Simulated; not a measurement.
# Cu2O4H4, r2SCAN: a self-consistent calculation at fixed positions

Program: an electronic-structure code (development build), plane waves with its own PAW datasets. The cell matches entry 9007849 of the Crystallography Open Database, at 1.026 times its volume per atom.

## Input

Lengths are in Å, energies in eV and positions fractional. Keys for the starting density, mixing and convergence are left out.

```yaml
crystal:
  lattice:
    - [1.48612431, 5.34169684, 0.0]
    - [1.48612431, -5.34169684, 0.0]
    - [0.0, 0.0, -5.30125466]
  atoms:
    - { symbol: Cu, position: [0.182, 0.818, 0.75] }
    - { symbol: Cu, position: [0.818, 0.182, 0.25] }
    - { symbol: O, position: [0.5583, 0.4417, 0.7466] }
    - { symbol: O, position: [0.4417, 0.5583, 0.2466] }
    - { symbol: O, position: [0.7994, 0.2006, 0.8033] }
    - { symbol: O, position: [0.2006, 0.7994, 0.3033] }
    - { symbol: H, position: [0.5058, 0.4942, 0.5882] }
    - { symbol: H, position: [0.4942, 0.5058, 0.0882] }
    - { symbol: H, position: [0.9001, 0.0999, 0.8086] }
    - { symbol: H, position: [0.0999, 0.9001, 0.3086] }
kpoints:
  mp_grid: { grid: [6, 6, 4], shift: [0.0, 0.0, 0.5] }
magnetization:
  spin_polarized: false
scf:
  occupations: { method: methfessel_paxton, width: 0.0326 }
  lower_state_search: "off"
hamiltonian:
  pseudopotentials: { kind: paw }
  xc: r2scan
basis:
  ecutwfc: 500
```

## Result

- Free energy: -15597.6919 eV per cell, -1559.7692 eV per atom (its zero depends on the PAW datasets)
- Energy extrapolated to zero smearing: -15597.6919 eV per cell
- Valence electrons: 66
- k-points at the start of the run: 26
- Spin: not polarised

Electrons near each atom are the smooth valence density's integral over a sphere (radii in Å: Cu 1.40, O 0.95, H 0.66). The spheres may overlap, only waves up to 11 Å⁻¹ are summed, and the values aren't ionic charges.

| Atom | Electrons |
|---|---|
| Cu 1 | 18.87 |
| Cu 2 | 18.87 |
| O 3 | 5.82 |
| O 4 | 5.82 |
| O 5 | 5.76 |
| O 6 | 5.76 |
| H 7 | 0.94 |
| H 8 | 0.94 |
| H 9 | 0.80 |
| H 10 | 0.80 |

Long-wave Fourier components of the smooth valence density, as its integral over the cell times exp(-iG·r), in electrons:

| h k l | d, Å | Re | Im |
|---|---|---|---|
| 1 -1 0 | 5.342 | -21.4 | 0.00 |
| 1 -1 1 | 3.763 | 23.9 | 2.60 |
| 1 -1 -1 | 3.763 | -23.9 | 2.60 |
| 0 1 0 | 2.864 | 6.06 | 0.00 |
| 1 0 0 | 2.864 | 6.06 | 0.00 |
| 2 -2 0 | 2.671 | -0.08 | 0.00 |
| 0 0 2 | 2.651 | -42.1 | 4.47 |
| 0 1 1 | 2.519 | -13.9 | -2.50 |
| 0 1 -1 | 2.519 | 13.9 | -2.50 |
| 1 0 1 | 2.519 | 13.9 | 2.50 |
| 1 0 -1 | 2.519 | -13.9 | 2.50 |
| 2 -2 1 | 2.385 | -11.7 | -1.88 |
| 2 -2 -1 | 2.385 | 11.7 | -1.88 |
| 1 -1 2 | 2.374 | 16.1 | -4.44 |

This state isn't known to be the ground state.
